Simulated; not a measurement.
# Ni3Ta, PBE0: a self-consistent calculation at fixed positions

Program: an electronic-structure code (development build), plane waves with its own PAW datasets. The cell matches entry 1522612 of the Crystallography Open Database, at 1.031 times its volume per atom.

## Input

Lengths are in Å, energies in eV and positions fractional. Keys for the starting density, mixing and convergence are left out.

```yaml
crystal:
  lattice:
    - [-1.83220032, 1.83220032, 3.76593697]
    - [1.83220032, -1.83220032, 3.76593697]
    - [1.83220032, 1.83220032, -3.76593697]
  atoms:
    - { symbol: Ni, position: [0.75, 0.25, 0.5], spin: 2.0 }
    - { symbol: Ni, position: [0.25, 0.75, 0.5], spin: 2.0 }
    - { symbol: Ta, position: [0.0, 0.0, 0.0] }
    - { symbol: Ni, position: [0.5, 0.5, 0.0], spin: 2.0 }
kpoints:
  mp_grid: { grid: [3, 3, 4], shift: [0, 0, 0] }
magnetization:
  spin_polarized: true
scf:
  occupations: { method: fermi_dirac }
  lower_state_search: full
hamiltonian:
  pseudopotentials: { kind: paw }
  xc: pbe0
basis:
  ecutwfc: 420
```

## Result

The hybrid ran on the mesh above. Its free energy and density were then corrected to a 6×6×7 mesh, by adding the change that a PBE run showed between the two meshes.

- Free energy: -27444.8523 eV per cell, -6861.2131 eV per atom (its zero depends on the PAW datasets)
- Valence electrons: 67
- Spin: collinear
- Total spin moment of the cell: about 0.2 μB

Electrons near each atom are the smooth valence density's integral over a sphere (radii in Å: Ni 1.38, Ta 1.40). The spheres may overlap, only waves up to 11 Å⁻¹ are summed, and the values aren't ionic charges. The spin moments are the program's own, from other spheres that don't overlap.

| Atom | Electrons | Spin moment, μB |
|---|---|---|
| Ni 1 | 18.02 | -0.06 |
| Ni 2 | 18.02 | -0.06 |
| Ta 3 | 11.19 | 0.07 |
| Ni 4 | 17.97 | 0.23 |

Long-wave Fourier components of the smooth valence density, as its integral over the cell times exp(-iG·r), in electrons:

| h k l | d, Å | Re | Im |
|---|---|---|---|
| 1 1 -1 | 3.766 | -6.90 | 0.00 |
| 1 0 -1 | 3.295 | -7.11 | 0.00 |
| 0 1 0 | 3.295 | -7.12 | 0.00 |
| 0 1 -1 | 3.295 | -7.11 | 0.00 |
| 1 0 0 | 3.295 | -7.12 | 0.00 |
| 0 0 1 | 2.591 | -7.33 | 0.00 |
| 1 -1 0 | 2.591 | -7.32 | 0.00 |
| 0 2 -1 | 2.135 | 37.0 | 0.00 |
| 1 1 0 | 2.135 | 37.0 | 0.00 |
| 1 1 -2 | 2.135 | 37.0 | 0.00 |
| 2 0 -1 | 2.135 | 37.0 | 0.00 |
| 1 2 -2 | 2.071 | -7.15 | 0.00 |
| 1 2 -1 | 2.071 | -7.16 | 0.00 |
| 2 1 -2 | 2.071 | -7.15 | 0.00 |

This state isn't known to be the ground state.
